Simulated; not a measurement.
# ClSi2Al2, a composed functional: a self-consistent calculation at fixed positions

Program: an electronic-structure code (development build), plane waves with its own PAW datasets. The cell is a known structure type with other elements put in, then strained and with its atoms displaced. It was generated, and needn't be a real material.

## Input

Lengths are in Å, energies in eV and positions fractional. Keys for the starting density, mixing and convergence are left out.

```yaml
crystal:
  lattice:
    - [2.000409, 3.556687, -0.046735]
    - [-1.954558, 3.530215, -0.002657]
    - [-0.076528, -0.04951, 7.253968]
  atoms:
    - { symbol: Cl, position: [0.061017, 0.99288, 0.99227] }
    - { symbol: Si, position: [0.329633, 0.426992, 0.240194] }
    - { symbol: Si, position: [0.711077, 0.660156, 0.776355] }
    - { symbol: Al, position: [0.294721, 0.368038, 0.637221] }
    - { symbol: Al, position: [0.682136, 0.658067, 0.365986] }
kpoints:
  mp_grid: { grid: [5, 5, 3], shift: [0.5, 0.0, 0.5] }
magnetization:
  spin_polarized: false
scf:
  occupations: { method: fermi_dirac }
  lower_state_search: "off"
hamiltonian:
  pseudopotentials: { kind: paw }
  xc: { exchange: { slater: 0.81, rpbe: 0.19 }, correlation: lyp }
basis:
  ecutwfc: 420
```

## Result

- Free energy: -3259.7542 eV per cell, -651.9508 eV per atom (its zero depends on the PAW datasets)
- Energy extrapolated to zero smearing: -3259.6983 eV per cell
- Valence electrons: 21
- k-points at the start of the run: 38
- Spin: not polarised

Electrons near each atom are the smooth valence density's integral over a sphere (radii in Å: Cl 1.28, Si 1.40, Al 1.40). The spheres may overlap, only waves up to 11 Å⁻¹ are summed, and the values aren't ionic charges.

| Atom | Electrons |
|---|---|
| Cl 1 | 6.11 |
| Si 2 | 3.20 |
| Si 3 | 3.15 |
| Al 4 | 2.13 |
| Al 5 | 2.16 |

Long-wave Fourier components of the smooth valence density, as its integral over the cell times exp(-iG·r), in electrons:

| h k l | d, Å | Re | Im |
|---|---|---|---|
| 0 0 1 | 7.252 | 3.90 | 0.29 |
| 0 0 2 | 3.626 | 0.73 | 0.74 |
| 1 1 0 | 3.543 | 2.05 | -0.96 |
| 1 0 0 | 3.472 | 2.23 | -1.45 |
| 0 1 0 | 3.434 | 0.96 | 0.84 |
| 1 1 -1 | 3.201 | 2.54 | -0.55 |
| 1 1 1 | 3.167 | 5.14 | -2.07 |
| 1 0 -1 | 3.163 | 4.90 | -1.82 |
| 0 1 1 | 3.118 | 3.22 | 0.77 |
| 1 0 1 | 3.101 | 2.33 | -0.70 |
| 0 1 -1 | 3.089 | 4.76 | -0.36 |
| 1 1 -2 | 2.551 | 2.46 | -1.23 |
| 1 0 -2 | 2.541 | 3.11 | -1.16 |
| 1 1 2 | 2.517 | 3.19 | -0.78 |

This state isn't known to be the ground state.
